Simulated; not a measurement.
# LaYb3O4, r2SCAN: a self-consistent calculation at fixed positions

Program: an electronic-structure code (development build), plane waves with its own PAW datasets. The cell is a crystal's, with a point defect. It was generated, and needn't be a real material.

## Input

Lengths are in Å, energies in eV and positions fractional. Keys for the starting density, mixing and convergence are left out.

```yaml
crystal:
  lattice:
    - [-4.855149, -0.082537, -0.007144]
    - [0.007144, -0.008326, 4.873776]
    - [2.513684, 4.893613, 2.432134]
  atoms:
    - { symbol: La, position: [0.048688, 0.972604, 0.0363] }
    - { symbol: Yb, position: [0.518483, 0.508478, 0.995817] }
    - { symbol: Yb, position: [0.734869, 0.738146, 0.492996] }
    - { symbol: Yb, position: [0.255177, 0.229841, 0.503449] }
    - { symbol: O, position: [0.755364, 0.247898, 0.496254] }
    - { symbol: O, position: [0.302023, 0.75936, 0.507905] }
    - { symbol: O, position: [0.989051, 0.470148, 0.007519] }
    - { symbol: O, position: [0.528875, 0.996171, 0.997069] }
kpoints:
  mp_grid: { grid: [4, 4, 4], shift: [0.0, 0.5, 0.5] }
magnetization:
  spin_polarized: false
scf:
  occupations: { method: fermi_dirac }
  lower_state_search: standard
hamiltonian:
  pseudopotentials: { kind: paw }
  xc: r2scan
basis:
  ecutwfc: 500
```

## Result

- Free energy: -49970.1345 eV per cell, -6246.2668 eV per atom (its zero depends on the PAW datasets)
- Energy extrapolated to zero smearing: -49970.0852 eV per cell
- Valence electrons: 107
- k-points at the start of the run: 32
- Spin: not polarised

Electrons near each atom are the smooth valence density's integral over a sphere (radii in Å: La 1.40, Yb 1.40, O 0.95). The spheres may overlap, only waves up to 11 Å⁻¹ are summed, and the values aren't ionic charges.

| Atom | Electrons |
|---|---|
| La 1 | 8.51 |
| Yb 2 | 22.28 |
| Yb 3 | 22.33 |
| Yb 4 | 22.27 |
| O 5 | 5.68 |
| O 6 | 5.78 |
| O 7 | 5.73 |
| O 8 | 5.73 |

Long-wave Fourier components of the smooth valence density, as its integral over the cell times exp(-iG·r), in electrons:

| h k l | d, Å | Re | Im |
|---|---|---|---|
| 0 0 1 | 4.854 | -13.2 | -1.59 |
| 1 0 -1 | 4.401 | -10.4 | 3.75 |
| 0 1 0 | 4.362 | -11.6 | 1.39 |
| 0 1 1 | 4.350 | -13.5 | -0.26 |
| 1 0 0 | 4.283 | -17.1 | 1.85 |
| 1 -1 -1 | 3.444 | -12.8 | 0.05 |
| 1 1 0 | 3.434 | -12.8 | -10.8 |
| 1 1 -1 | 2.839 | 34.1 | 2.18 |
| 1 -1 -2 | 2.838 | 34.1 | -2.54 |
| 1 -1 0 | 2.781 | 33.2 | -2.04 |
| 1 1 1 | 2.769 | 33.3 | 2.51 |
| 1 0 -2 | 2.736 | -12.5 | 4.88 |
| 0 1 -1 | 2.700 | -14.0 | 1.39 |
| 0 1 2 | 2.692 | -12.5 | -1.26 |

This state isn't known to be the ground state.
